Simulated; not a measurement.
# NBiRh3, B3LYP: a self-consistent calculation at fixed positions

Program: an electronic-structure code (development build), plane waves with its own PAW datasets. The cell is a known structure type with other elements put in, at an estimated volume. It was generated, and needn't be a real material.

## Input

Lengths are in Å, energies in eV and positions fractional. Keys for the starting density, mixing and convergence are left out.

```yaml
crystal:
  lattice:
    - [4.310518, 0.0, 0.0]
    - [0.0, 4.310518, 0.0]
    - [0.0, 0.0, 4.310518]
  atoms:
    - { symbol: "N", position: [0.5, 0.5, 0.5] }
    - { symbol: Bi, position: [0.0, 0.0, 0.0] }
    - { symbol: Rh, position: [0.0, 0.5, 0.5] }
    - { symbol: Rh, position: [0.5, 0.0, 0.5] }
    - { symbol: Rh, position: [0.5, 0.5, 0.0] }
kpoints:
  mp_grid: { grid: [3, 3, 3], shift: [0, 0, 0] }
magnetization:
  spin_polarized: false
scf:
  occupations: { method: fermi_dirac }
hamiltonian:
  pseudopotentials: { kind: paw }
  xc: b3lyp
basis:
  ecutwfc: 420
```

## Result

The hybrid ran on the mesh above. Its free energy and density were then corrected to a 4×4×4 mesh, by adding the change that a BLYP run showed between the two meshes.

- Free energy: -32038.8880 eV per cell, -6407.7776 eV per atom (its zero depends on the PAW datasets)
- Valence electrons: 71
- k-points at the start of the run: 4
- Spin: not polarised

Electrons near each atom are the smooth valence density's integral over a sphere (radii in Å: N 1.02, Bi 1.40, Rh 1.40). The spheres may overlap, only waves up to 11 Å⁻¹ are summed, and the values aren't ionic charges.

| Atom | Electrons |
|---|---|
| N 1 | 4.85 |
| Bi 2 | 12.76 |
| Rh 3 | 16.23 |
| Rh 4 | 16.23 |
| Rh 5 | 16.23 |

Long-wave Fourier components of the smooth valence density, as its integral over the cell times exp(-iG·r), in electrons:

| h k l | d, Å | Re | Im |
|---|---|---|---|
| 0 0 1 | 4.311 | -6.88 | 0.00 |
| 0 1 0 | 4.311 | -6.88 | 0.00 |
| 1 0 0 | 4.311 | -6.88 | 0.00 |
| 0 1 1 | 3.048 | 0.38 | 0.00 |
| 0 1 -1 | 3.048 | 0.38 | 0.00 |
| 1 0 1 | 3.048 | 0.38 | 0.00 |
| 1 0 -1 | 3.048 | 0.38 | 0.00 |
| 1 1 0 | 3.048 | 0.38 | 0.00 |
| 1 -1 0 | 3.048 | 0.38 | 0.00 |
| 1 1 1 | 2.489 | 30.3 | 0.00 |
| 1 1 -1 | 2.489 | 30.3 | 0.00 |
| 1 -1 1 | 2.489 | 30.3 | 0.00 |
| 1 -1 -1 | 2.489 | 30.3 | 0.00 |
| 0 0 2 | 2.155 | 29.8 | 0.00 |

This state isn't known to be the ground state.
